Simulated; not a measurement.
# Li8Cl8, r2SCAN: a self-consistent calculation at fixed positions

Program: an electronic-structure code (development build), plane waves with its own PAW datasets. The cell is a known structure type with other elements put in, then strained and with its atoms displaced. It was generated, and needn't be a real material.

## Input

Lengths are in Å, energies in eV and positions fractional. Keys for the starting density, mixing and convergence are left out.

```yaml
crystal:
  lattice:
    - [6.573324, 0.100423, -0.109092]
    - [0.11692, 7.464844, -0.088209]
    - [-0.11705, -0.081299, 6.99988]
  atoms:
    - { symbol: Li, position: [0.385129, 0.330938, 0.043039] }
    - { symbol: Li, position: [0.195159, 0.111726, 0.595787] }
    - { symbol: Li, position: [0.12153, 0.664091, 0.558562] }
    - { symbol: Li, position: [0.321298, 0.899733, 0.100869] }
    - { symbol: Li, position: [0.900572, 0.156089, 0.967842] }
    - { symbol: Li, position: [0.702294, 0.385421, 0.397968] }
    - { symbol: Li, position: [0.600433, 0.865074, 0.449484] }
    - { symbol: Li, position: [0.804853, 0.586437, 0.903878] }
    - { symbol: Cl, position: [0.209017, 0.609973, 0.884423] }
    - { symbol: Cl, position: [0.322308, 0.369005, 0.436002] }
    - { symbol: Cl, position: [0.694804, 0.876755, 0.090136] }
    - { symbol: Cl, position: [0.764302, 0.154501, 0.576577] }
    - { symbol: Cl, position: [0.22204, 0.121198, 0.931433] }
    - { symbol: Cl, position: [0.275714, 0.885259, 0.410114] }
    - { symbol: Cl, position: [0.71929, 0.387867, 0.079878] }
    - { symbol: Cl, position: [0.807653, 0.635272, 0.558326] }
kpoints:
  mp_grid: { grid: [3, 3, 3], shift: [0.5, 0.5, 0.5] }
magnetization:
  spin_polarized: false
scf:
  occupations: { method: gaussian, width: 0.0157 }
  lower_state_search: "off"
hamiltonian:
  pseudopotentials: { kind: paw }
  xc: r2scan
basis:
  ecutwfc: 500
```

## Result

- Free energy: -10339.9604 eV per cell, -646.2475 eV per atom (its zero depends on the PAW datasets)
- Energy extrapolated to zero smearing: -10339.9604 eV per cell
- Valence electrons: 80
- k-points at the start of the run: 14
- Spin: not polarised

Electrons near each atom are the smooth valence density's integral over a sphere (radii in Å: Li 1.40, Cl 1.28). The spheres may overlap, only waves up to 11 Å⁻¹ are summed, and the values aren't ionic charges.

| Atom | Electrons |
|---|---|
| Li 1 | 3.06 |
| Li 2 | 2.86 |
| Li 3 | 3.14 |
| Li 4 | 3.06 |
| Li 5 | 2.93 |
| Li 6 | 3.15 |
| Li 7 | 2.94 |
| Li 8 | 2.93 |
| Cl 9 | 6.24 |
| Cl 10 | 6.24 |
| Cl 11 | 6.23 |
| Cl 12 | 6.25 |
| Cl 13 | 6.38 |
| Cl 14 | 6.36 |
| Cl 15 | 6.36 |
| Cl 16 | 6.33 |

Long-wave Fourier components of the smooth valence density, as its integral over the cell times exp(-iG·r), in electrons:

| h k l | d, Å | Re | Im |
|---|---|---|---|
| 0 1 0 | 7.461 | -0.36 | -1.69 |
| 0 0 1 | 6.996 | -1.25 | -0.46 |
| 1 0 0 | 6.568 | -1.82 | -0.17 |
| 0 1 -1 | 5.162 | 0.05 | 0.01 |
| 0 1 1 | 5.046 | 0.71 | -4.95 |
| 1 1 0 | 5.006 | -1.13 | -3.01 |
| 1 0 -1 | 4.869 | -2.12 | -9.18 |
| 1 -1 0 | 4.857 | -1.98 | -6.28 |
| 1 0 1 | 4.712 | 2.55 | 8.68 |
| 1 1 -1 | 4.151 | 2.50 | -2.20 |
| 1 -1 -1 | 4.008 | 3.27 | 2.04 |
| 1 1 1 | 3.996 | -2.98 | -3.79 |
| 1 -1 1 | 3.972 | 1.10 | 1.86 |
| 0 2 0 | 3.730 | -1.00 | 0.56 |

This state isn't known to be the ground state.
